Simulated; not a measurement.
# As2Ag2K4, r2SCAN: a self-consistent calculation at fixed positions

Program: an electronic-structure code (development build), plane waves with its own PAW datasets. The cell is a known structure type with other elements put in, then strained and with its atoms displaced. It was generated, and needn't be a real material.

## Input

Lengths are in Å, energies in eV and positions fractional. Keys for the starting density, mixing and convergence are left out.

```yaml
crystal:
  lattice:
    - [5.131813, 3.958054, -0.017101]
    - [5.200685, -4.045895, -0.072533]
    - [0.054477, -0.042968, -6.148019]
  atoms:
    - { symbol: As, position: [0.23619, 0.764997, 0.741135] }
    - { symbol: As, position: [0.753156, 0.269788, 0.238562] }
    - { symbol: Ag, position: [0.510016, 0.518808, 0.9845] }
    - { symbol: Ag, position: [0.523589, 0.505267, 0.513645] }
    - { symbol: K, position: [0.686155, 0.999185, 0.746613] }
    - { symbol: K, position: [0.285068, 0.014711, 0.258123] }
    - { symbol: K, position: [0.958558, 0.704397, 0.262655] }
    - { symbol: K, position: [0.020157, 0.311307, 0.764036] }
kpoints:
  mp_grid: { grid: [3, 3, 3], shift: [0.5, 0.0, 0.5] }
magnetization:
  spin_polarized: false
scf:
  occupations: { method: fermi_dirac }
  lower_state_search: "off"
hamiltonian:
  pseudopotentials: { kind: paw }
  xc: r2scan
basis:
  ecutwfc: 500
```

## Result

- Free energy: -31110.7440 eV per cell, -3888.8430 eV per atom (its zero depends on the PAW datasets)
- Energy extrapolated to zero smearing: -31110.7440 eV per cell
- Valence electrons: 104
- k-points at the start of the run: 14
- Spin: not polarised

Electrons near each atom are the smooth valence density's integral over a sphere (radii in Å: As 1.40, Ag 1.40, K 1.40). The spheres may overlap, only waves up to 11 Å⁻¹ are summed, and the values aren't ionic charges.

| Atom | Electrons |
|---|---|
| As 1 | 14.03 |
| As 2 | 14.08 |
| Ag 3 | 18.11 |
| Ag 4 | 18.08 |
| K 5 | 7.82 |
| K 6 | 7.83 |
| K 7 | 7.83 |
| K 8 | 7.83 |

Long-wave Fourier components of the smooth valence density, as the integral over the cell of the density times exp(-iG·r), in electrons:

| h k l | d, Å | Re | Im |
|---|---|---|---|
| 0 1 0 | 6.379 | -24.6 | 2.24 |
| 1 0 0 | 6.275 | -22.5 | 4.23 |
| 0 0 1 | 6.147 | -0.27 | 3.15 |
| 1 1 0 | 5.165 | 46.3 | -8.28 |
| 0 1 1 | 4.475 | -13.9 | -1.99 |
| 1 0 -1 | 4.392 | -14.6 | 3.22 |
| 1 0 1 | 4.391 | 14.6 | -2.70 |
| 0 1 -1 | 4.379 | 12.6 | -0.55 |
| 1 -1 0 | 4.001 | 1.04 | -4.97 |
| 1 1 1 | 3.989 | -1.74 | 1.63 |
| 1 1 -1 | 3.921 | 2.30 | -3.26 |
| 1 -1 -1 | 3.375 | 20.3 | 3.54 |
| 1 -1 1 | 3.333 | -20.4 | 3.31 |
| 0 2 0 | 3.189 | 7.83 | 0.48 |

This state isn't known to be the ground state.
